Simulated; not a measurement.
# PbSnF4, revPBE: a self-consistent calculation at fixed positions

Program: an electronic-structure code (development build), plane waves with its own PAW datasets. The cell is a known structure type with other elements put in, then strained and with its atoms displaced. It was generated, and needn't be a real material.

## Input

Lengths are in Å, energies in eV and positions fractional. Keys for the starting density, mixing and convergence are left out.

```yaml
crystal:
  lattice:
    - [3.708289, -0.040613, 0.023661]
    - [-0.040613, 3.691485, -0.007309]
    - [0.040783, -0.012599, 6.354071]
  atoms:
    - { symbol: Pb, position: [0.526875, 0.532126, 0.501576] }
    - { symbol: Sn, position: [0.010046, 0.004661, 0.007633] }
    - { symbol: F, position: [0.51206, 0.978819, 0.99451] }
    - { symbol: F, position: [0.982278, 0.498952, 0.025475] }
    - { symbol: F, position: [0.946494, 0.035323, 0.248] }
    - { symbol: F, position: [0.997376, 0.969059, 0.737706] }
kpoints:
  mp_grid: { grid: [5, 5, 3], shift: [0.5, 0.5, 0.5] }
magnetization:
  spin_polarized: false
scf:
  occupations: { method: fermi_dirac, width: 0.0173 }
  lower_state_search: "off"
hamiltonian:
  pseudopotentials: { kind: paw }
  xc: revpbe
basis:
  ecutwfc: 420
```

## Result

- Free energy: -21178.3537 eV per cell, -3529.7256 eV per atom (its zero depends on the PAW datasets)
- Energy extrapolated to zero smearing: -21178.3510 eV per cell
- Valence electrons: 56
- k-points at the start of the run: 38
- Spin: not polarised

Electrons near each atom are the smooth valence density's integral over a sphere (radii in Å: Pb 1.40, Sn 1.40, F 0.96). The spheres may overlap, only waves up to 11 Å⁻¹ are summed, and the values aren't ionic charges.

| Atom | Electrons |
|---|---|
| Pb 1 | 11.92 |
| Sn 2 | 15.85 |
| F 3 | 6.96 |
| F 4 | 6.97 |
| F 5 | 7.14 |
| F 6 | 6.89 |

Long-wave Fourier components of the smooth valence density, as its integral over the cell times exp(-iG·r), in electrons:

| h k l | d, Å | Re | Im |
|---|---|---|---|
| 0 0 1 | 6.354 | 12.6 | -1.28 |
| 1 0 0 | 3.707 | 12.1 | 4.10 |
| 0 1 0 | 3.691 | 12.2 | 2.11 |
| 1 0 1 | 3.220 | 17.7 | -2.06 |
| 0 1 -1 | 3.197 | 18.3 | -1.83 |
| 0 1 1 | 3.186 | 13.5 | -0.59 |
| 1 0 -1 | 3.184 | 14.0 | 0.50 |
| 0 0 2 | 3.177 | 16.0 | -3.33 |
| 1 -1 0 | 2.645 | 13.0 | 2.29 |
| 1 1 0 | 2.587 | 12.9 | -2.21 |
| 1 -1 1 | 2.452 | -5.49 | 1.15 |
| 1 -1 -1 | 2.432 | -12.1 | -0.75 |
| 1 0 2 | 2.428 | -8.37 | -3.47 |
| 0 1 -2 | 2.412 | -8.13 | 1.23 |

This state isn't known to be the ground state.
